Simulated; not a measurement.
# H2V2, r2SCAN: a self-consistent calculation at fixed positions

Program: an electronic-structure code (development build), plane waves with its own PAW datasets. The cell is a known structure type with other elements put in, at an estimated volume. It was generated, and needn't be a real material.

## Input

Lengths are in Å, energies in eV and positions fractional. Keys for the starting density, mixing and convergence are left out.

```yaml
crystal:
  lattice:
    - [3.591391, 0.0, 0.0]
    - [0.0, 3.591391, 0.0]
    - [0.0, 0.0, 3.073618]
  atoms:
    - { symbol: H, position: [0.5, 0.5, 0.0], spin: 0.0 }
    - { symbol: V, position: [0.0, 0.5, 0.5], spin: 2.0 }
    - { symbol: V, position: [0.5, 0.0, 0.5], spin: -2.0 }
    - { symbol: H, position: [0.0, 0.0, 0.0], spin: 0.0 }
kpoints:
  mp_grid: { grid: [5, 5, 6], shift: [0.5, 0.5, 0.0] }
magnetization:
  spin_polarized: true
scf:
  occupations: { method: fermi_dirac }
hamiltonian:
  pseudopotentials: { kind: paw }
  xc: r2scan
basis:
  ecutwfc: 500
```

## Result

- Free energy: -5863.8200 eV per cell, -1465.9550 eV per atom (its zero depends on the PAW datasets)
- Energy extrapolated to zero smearing: -5863.7903 eV per cell
- Valence electrons: 28
- k-points at the start of the run: 24
- Spin: collinear
- Total spin moment of the cell: about 0.0 μB

Electrons near each atom are the smooth valence density's integral over a sphere (radii in Å: H 0.66, V 1.40). The spheres may overlap, only waves up to 11 Å⁻¹ are summed, and the values aren't ionic charges. The spin moments are the program's own, from other spheres that don't overlap.

| Atom | Electrons | Spin moment, μB |
|---|---|---|
| H 1 | 0.57 | 0.00 |
| V 2 | 12.18 | 1.91 |
| V 3 | 12.18 | -1.91 |
| H 4 | 0.57 | 0.00 |

Long-wave Fourier components of the smooth valence density, as its integral over the cell times exp(-iG·r), in electrons:

| h k l | d, Å | Re | Im |
|---|---|---|---|
| 0 0 1 | 3.074 | -15.8 | 0.00 |
| 1 1 0 | 2.539 | -13.4 | 0.00 |
| 1 -1 0 | 2.539 | -13.4 | 0.00 |
| 1 1 1 | 1.958 | 12.0 | 0.00 |
| 1 1 -1 | 1.958 | 12.0 | 0.00 |
| 1 -1 1 | 1.958 | 12.0 | 0.00 |
| 1 -1 -1 | 1.958 | 12.0 | 0.00 |
| 0 2 0 | 1.796 | 10.6 | 0.00 |
| 2 0 0 | 1.796 | 10.6 | 0.00 |
| 0 2 1 | 1.550 | -7.56 | 0.00 |
| 0 2 -1 | 1.550 | -7.56 | 0.00 |
| 2 0 1 | 1.550 | -7.56 | 0.00 |
| 2 0 -1 | 1.550 | -7.56 | 0.00 |
| 0 0 2 | 1.537 | 8.46 | 0.00 |

This state isn't known to be the ground state.
